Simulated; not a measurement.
# Ta, a composed functional: a self-consistent calculation at fixed positions

Program: an electronic-structure code (development build), plane waves with its own PAW datasets. The cell matches entry 9008552 of the Crystallography Open Database, at 0.962 times its volume per atom.

## Input

Lengths are in Å, energies in eV and positions fractional. Keys for the starting density, mixing and convergence are left out.

```yaml
crystal:
  lattice:
    - [-1.63182571, 1.63182571, 1.63182571]
    - [1.63182571, -1.63182571, 1.63182571]
    - [1.63182571, 1.63182571, -1.63182571]
  atoms:
    - { symbol: Ta, position: [0.0, 0.0, 0.0] }
kpoints:
  mp_grid: { grid: [5, 5, 5], shift: [0, 0, 0] }
magnetization:
  spin_polarized: false
scf:
  occupations: { method: fermi_dirac, width: 0.0348 }
hamiltonian:
  pseudopotentials: { kind: paw }
  xc:
    exchange: pbe
    correlation: pbe
    exx: [{ coeff: 0.2, omega: 0.881 }, { coeff: 0.111 }]
basis:
  ecutwfc: 420
```

## Result

The hybrid ran on the mesh above. Its free energy and density were then corrected to a 8×8×8 mesh, by adding the change that a PBE run showed between the two meshes.

- Free energy: -9931.5880 eV per cell, -9931.5880 eV per atom (its zero depends on the PAW datasets)
- Valence electrons: 13
- k-points at the start of the run: 10
- Spin: not polarised

Electrons near each atom are the smooth valence density's integral over a sphere (radii in Å: Ta 1.40). The spheres may overlap, only waves up to 11 Å⁻¹ are summed, and the values aren't ionic charges.

| Atom | Electrons |
|---|---|
| Ta 1 | 11.44 |

Long-wave Fourier components of the smooth valence density, as its integral over the cell times exp(-iG·r), in electrons:

| h k l | d, Å | Re | Im |
|---|---|---|---|
| 0 1 -1 | 2.308 | 4.46 | 0.00 |
| 1 0 0 | 2.308 | 4.46 | 0.00 |
| 0 0 1 | 2.308 | 4.46 | 0.00 |
| 0 1 0 | 2.308 | 4.46 | 0.00 |
| 1 0 -1 | 2.308 | 4.46 | 0.00 |
| 1 -1 0 | 2.308 | 4.46 | 0.00 |
| 1 1 -1 | 1.632 | 2.07 | 0.00 |
| 1 -1 1 | 1.632 | 2.07 | 0.00 |
| 1 -1 -1 | 1.632 | 2.07 | 0.00 |
| 1 0 1 | 1.332 | 0.93 | 0.00 |
| 0 1 1 | 1.332 | 0.93 | 0.00 |
| 0 1 -2 | 1.332 | 0.93 | 0.00 |
| 0 2 -1 | 1.332 | 0.93 | 0.00 |
| 1 0 -2 | 1.332 | 0.93 | 0.00 |

This state isn't known to be the ground state.
